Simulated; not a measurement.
# O4F4In4, PBE: a self-consistent calculation at fixed positions

Program: an electronic-structure code (development build), plane waves with its own PAW datasets. The cell is a slab in vacuum. It was generated, and needn't be a real material.

## Input

Lengths are in Å, energies in eV and positions fractional. Keys for the starting density, mixing and convergence are left out.

```yaml
crystal:
  lattice:
    - [6.407278, 0.0, 0.0]
    - [1.98986, -5.093937, 0.0]
    - [0.0, 0.0, 21.1840832]
  atoms:
    - { symbol: O, position: [0.562439, 0.008695, 0.41360122] }
    - { symbol: O, position: [0.179669, 0.120153, 0.48012956] }
    - { symbol: O, position: [0.80263, 0.726522, 0.51822168] }
    - { symbol: O, position: [0.230345, 0.652217, 0.47513061] }
    - { symbol: F, position: [0.425612, 0.137899, 0.57483568] }
    - { symbol: F, position: [0.698056, 0.347735, 0.4736897] }
    - { symbol: F, position: [0.901914, 0.191982, 0.59021592] }
    - { symbol: F, position: [0.411281, 0.697413, 0.59875535] }
    - { symbol: In, position: [0.281041, 0.332676, 0.40124465] }
    - { symbol: In, position: [0.493128, 0.752989, 0.50430482] }
    - { symbol: In, position: [0.078229, 0.39493, 0.55112106] }
    - { symbol: In, position: [0.88946, 0.979454, 0.4477147] }
kpoints:
  mp_grid: { grid: [3, 4, 1], shift: [0.5, 0.5, 0.0] }
magnetization:
  spin_polarized: false
scf:
  occupations: { method: cold, width: 0.0196 }
  lower_state_search: "off"
hamiltonian:
  pseudopotentials: { kind: paw }
  xc: pbe
efield:
  axis: 3
  dipole_correction: true
  amplitude: -0.027
basis:
  ecutwfc: 420
```

## Result

- Free energy: -27888.7077 eV per cell, -2324.0590 eV per atom (its zero depends on the PAW datasets)
- Energy extrapolated to zero smearing: -27888.7078 eV per cell
- Valence electrons: 104
- k-points at the start of the run: 6
- Spin: not polarised

Electrons near each atom are the smooth valence density's integral over a sphere (radii in Å: O 0.95, F 0.96, In 1.40). The spheres may overlap, only waves up to 11 Å⁻¹ are summed, and the values aren't ionic charges.

| Atom | Electrons |
|---|---|
| O 1 | 5.56 |
| O 2 | 5.61 |
| O 3 | 5.65 |
| O 4 | 5.57 |
| F 5 | 6.58 |
| F 6 | 6.73 |
| F 7 | 6.63 |
| F 8 | 6.56 |
| In 9 | 11.41 |
| In 10 | 11.65 |
| In 11 | 11.46 |
| In 12 | 11.41 |

Long-wave Fourier components of the smooth valence density, as its integral over the cell times exp(-iG·r), in electrons:

| h k l | d, Å | Re | Im |
|---|---|---|---|
| 0 0 1 | 21.184 | -95.0 | -1.23 |
| 0 0 2 | 10.592 | 71.1 | 1.93 |
| 0 0 3 | 7.061 | -40.6 | -2.11 |
| 1 0 0 | 5.968 | -3.89 | -8.66 |
| 1 0 1 | 5.745 | 1.81 | 7.74 |
| 1 0 -1 | 5.745 | 3.71 | 5.65 |
| 0 0 4 | 5.296 | 12.6 | 2.39 |
| 1 0 2 | 5.199 | 0.74 | -3.42 |
| 1 0 -2 | 5.199 | -0.69 | -0.12 |
| 0 1 0 | 5.094 | 3.61 | -7.95 |
| 0 1 1 | 4.953 | -5.62 | 2.48 |
| 0 1 -1 | 4.953 | -0.76 | 8.78 |
| 1 1 0 | 4.841 | -7.68 | -2.94 |
| 1 1 1 | 4.719 | 17.4 | 6.63 |

This state isn't known to be the ground state.
